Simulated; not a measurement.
# LuSi2Ir2, r2SCAN: a self-consistent calculation at fixed positions

Program: an electronic-structure code (development build), plane waves with its own PAW datasets. The cell is a known structure type with other elements put in, then strained and with its atoms displaced. It was generated, and needn't be a real material.

## Input

Lengths are in Å, energies in eV and positions fractional. Keys for the starting density, mixing and convergence are left out.

```yaml
crystal:
  lattice:
    - [0.01214, 3.855424, -0.058405]
    - [3.921488, 0.01214, 0.019045]
    - [1.943188, 2.006237, -4.972699]
  atoms:
    - { symbol: Lu, position: [0.007107, 0.998606, 0.003421] }
    - { symbol: Si, position: [0.371487, 0.377771, 0.262527] }
    - { symbol: Si, position: [0.608067, 0.625725, 0.747551] }
    - { symbol: Ir, position: [0.75793, 0.25454, 0.492846] }
    - { symbol: Ir, position: [0.248064, 0.738194, 0.503172] }
kpoints:
  mp_grid: { grid: [5, 5, 4], shift: [0.0, 0.5, 0.5] }
magnetization:
  spin_polarized: false
scf:
  occupations: { method: fermi_dirac, width: 0.0125 }
  lower_state_search: "off"
hamiltonian:
  pseudopotentials: { kind: paw }
  xc: r2scan
basis:
  ecutwfc: 500
```

## Result

- Free energy: -39924.0502 eV per cell, -7984.8100 eV per atom (its zero depends on the PAW datasets)
- Energy extrapolated to zero smearing: -39924.0499 eV per cell
- Valence electrons: 67
- k-points at the start of the run: 50
- Spin: not polarised

Electrons near each atom are the smooth valence density's integral over a sphere (radii in Å: Lu 1.40, Si 1.40, Ir 1.40). The spheres may overlap, only waves up to 11 Å⁻¹ are summed, and the values aren't ionic charges.

| Atom | Electrons |
|---|---|
| Lu 1 | 22.91 |
| Si 2 | 4.70 |
| Si 3 | 4.49 |
| Ir 4 | 16.72 |
| Ir 5 | 16.72 |

Long-wave Fourier components of the smooth valence density, as its integral over the cell times exp(-iG·r), in electrons:

| h k l | d, Å | Re | Im |
|---|---|---|---|
| 0 0 1 | 4.951 | -6.64 | -0.81 |
| 0 1 0 | 3.658 | 15.3 | 0.17 |
| 0 1 1 | 3.634 | 17.2 | -0.13 |
| 1 0 1 | 3.628 | 16.8 | -1.34 |
| 1 0 0 | 3.556 | 17.1 | -1.02 |
| 1 1 1 | 2.758 | -0.42 | -1.20 |
| 1 -1 0 | 2.740 | -0.39 | 0.05 |
| 1 0 2 | 2.545 | 15.8 | -1.36 |
| 0 1 -1 | 2.538 | 17.7 | 0.50 |
| 0 1 2 | 2.513 | 16.4 | -0.59 |
| 0 0 2 | 2.476 | 29.8 | -0.17 |
| 1 0 -1 | 2.471 | 14.8 | -0.24 |
| 1 -1 1 | 2.426 | 30.3 | -1.59 |
| 1 1 2 | 2.424 | 30.2 | -0.72 |

This state isn't known to be the ground state.
